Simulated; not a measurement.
# IO8Rb2, PBE with spin-orbit coupling: a self-consistent calculation at fixed positions

Program: an electronic-structure code (development build), plane waves with its own PAW datasets. The cell is a crystal's, with a point defect. It was generated, and needn't be a real material.

## Input

Lengths are in Å, energies in eV and positions fractional. Keys for the starting density, mixing and convergence are left out.

```yaml
crystal:
  lattice:
    - [0.047708, 6.086197, -0.019103]
    - [5.899925, 0.047708, -0.054313]
    - [3.033644, 3.087995, -6.737507]
  atoms:
    - { symbol: I, position: [0.127703, 0.403855, 0.217453] }
    - { symbol: O, position: [0.274217, 0.193553, 0.393731] }
    - { symbol: O, position: [0.688302, 0.353154, 0.894034] }
    - { symbol: O, position: [0.833801, 0.441331, 0.420592] }
    - { symbol: O, position: [0.942406, 0.751589, 0.890194] }
    - { symbol: O, position: [0.745672, 0.863778, 0.564973] }
    - { symbol: O, position: [0.345146, 0.676993, 0.0909] }
    - { symbol: O, position: [0.146797, 0.553023, 0.587975] }
    - { symbol: O, position: [0.03193, 0.213703, 0.119569] }
    - { symbol: Rb, position: [0.376947, 0.143067, 0.744484] }
    - { symbol: Rb, position: [0.637709, 0.918495, 0.252095] }
kpoints:
  mp_grid: { grid: [3, 4, 3], shift: [0.0, 0.5, 0.0] }
magnetization:
  noncollinear: true
  spin_orbit: true
scf:
  occupations: { method: fermi_dirac }
hamiltonian:
  pseudopotentials: { kind: paw_fr }
  xc: pbe
total_charge: 1
basis:
  ecutwfc: 420
```

## Result

- Free energy: -18564.1868 eV per cell, -1687.6533 eV per atom (its zero depends on the PAW datasets)
- Energy extrapolated to zero smearing: -18563.7209 eV per cell
- Valence electrons: 82
- k-points at the start of the run: 18
- Spin: spinor wavefunctions, with every site's spin moment under 0.01 μB

Electrons near each atom are the smooth valence density's integral over a sphere (radii in Å: I 1.40, O 0.95, Rb 1.40). The spheres may overlap, only waves up to 11 Å⁻¹ are summed, and the values aren't ionic charges.

| Atom | Electrons |
|---|---|
| I 1 | 15.92 |
| O 2 | 5.42 |
| O 3 | 5.05 |
| O 4 | 5.41 |
| O 5 | 5.05 |
| O 6 | 5.07 |
| O 7 | 5.63 |
| O 8 | 5.04 |
| O 9 | 5.60 |
| Rb 10 | 7.43 |
| Rb 11 | 7.45 |

Long-wave Fourier components of the smooth valence density, as its integral over the cell times exp(-iG·r), in electrons:

| h k l | d, Å | Re | Im |
|---|---|---|---|
| 0 0 1 | 6.700 | 0.85 | -15.2 |
| 1 0 1 | 5.554 | -6.95 | -11.3 |
| 1 0 0 | 5.528 | 10.7 | -7.67 |
| 0 1 1 | 5.435 | -9.59 | 7.88 |
| 0 1 0 | 5.363 | -10.3 | -10.3 |
| 1 1 1 | 4.269 | 5.01 | 8.47 |
| 1 -1 0 | 4.202 | -3.60 | 12.6 |
| 1 1 2 | 3.629 | 21.4 | -1.77 |
| 1 0 2 | 3.611 | -10.9 | 5.61 |
| 0 1 2 | 3.592 | 2.55 | 11.1 |
| 1 0 -1 | 3.590 | 8.81 | 5.21 |
| 1 -1 -1 | 3.574 | -27.1 | 0.64 |
| 1 1 0 | 3.573 | -23.3 | 3.86 |
| 1 -1 1 | 3.546 | 24.2 | 3.23 |

A later search on this cell and these settings reached a state 368 meV per atom lower, so the state above isn't the ground state.
